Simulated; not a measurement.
# O3CoY, PBE +U: a self-consistent calculation at fixed positions

Program: an electronic-structure code (development build), plane waves with its own PAW datasets. The cell is a known structure type with other elements put in, then strained and with its atoms displaced. It was generated, and needn't be a real material.

## Input

Lengths are in Å, energies in eV and positions fractional. Keys for the starting density, mixing and convergence are left out.

```yaml
crystal:
  lattice:
    - [3.756896, -0.016281, 0.02464]
    - [-0.016281, 3.79492, -0.001925]
    - [0.02464, -0.001925, 3.716352]
  atoms:
    - { symbol: O, position: [0.496492, 0.501329, 0.996088] }
    - { symbol: O, position: [0.986077, 0.498767, 0.492779] }
    - { symbol: O, position: [0.489828, 0.002299, 0.499224] }
    - { symbol: Co, position: [0.497102, 0.503217, 0.500595] }
    - { symbol: "Y", position: [0.991645, 0.999533, 0.995414] }
kpoints:
  mp_grid: { grid: [5, 5, 5], shift: [0.0, 0.0, 0.0] }
magnetization:
  spin_polarized: true
  magnetic_field: -2.21
scf:
  occupations: { method: tetrahedron }
hamiltonian:
  pseudopotentials: { kind: paw }
  xc: pbe
  hubbard:
    projectors: all-electron-ortho-atomic
    sites: [{ species: Co, l: d, u_eff: 1.89 }]
basis:
  ecutwfc: 420
```

## Result

- Free energy: -10678.8190 eV per cell, -2135.7638 eV per atom (its zero depends on the PAW datasets)
- Valence electrons: 46
- k-points at the start of the run: 63
- Spin: collinear, with every site's spin moment under 0.01 μB

Electrons near each atom are the smooth valence density's integral over a sphere (radii in Å: O 0.95, Co 1.39, Y 1.40). The spheres may overlap, only waves up to 11 Å⁻¹ are summed, and the values aren't ionic charges.

| Atom | Electrons |
|---|---|
| O 1 | 5.73 |
| O 2 | 5.72 |
| O 3 | 5.70 |
| Co 4 | 18.24 |
| Y 5 | 8.65 |

Eigenvalues of the Hubbard occupation matrices (spin up; spin down):

- Co 4 3d: 0.34 0.34 0.99 0.99 0.99; 0.34 0.34 0.99 0.99 0.99

Long-wave Fourier components of the smooth valence density, as the integral over the cell of the density times exp(-iG·r), in electrons:

| h k l | d, Å | Re | Im |
|---|---|---|---|
| 0 1 0 | 3.795 | -12.3 | 0.23 |
| 1 0 0 | 3.756 | -12.3 | 0.10 |
| 0 0 1 | 3.716 | -12.2 | 0.11 |
| 1 -1 0 | 2.681 | 12.1 | 0.14 |
| 1 0 1 | 2.659 | 12.0 | 0.07 |
| 1 1 0 | 2.658 | 12.0 | -0.33 |
| 0 1 -1 | 2.656 | 12.0 | -0.25 |
| 0 1 1 | 2.654 | 12.0 | 0.05 |
| 1 0 -1 | 2.625 | 11.9 | 0.44 |
| 1 -1 1 | 2.185 | 3.22 | 0.81 |
| 1 1 1 | 2.171 | 3.14 | 1.14 |
| 1 -1 -1 | 2.164 | 3.16 | 0.02 |
| 1 1 -1 | 2.153 | 3.10 | 0.35 |
| 0 2 0 | 1.897 | 20.0 | -0.44 |

This state isn't known to be the ground state.
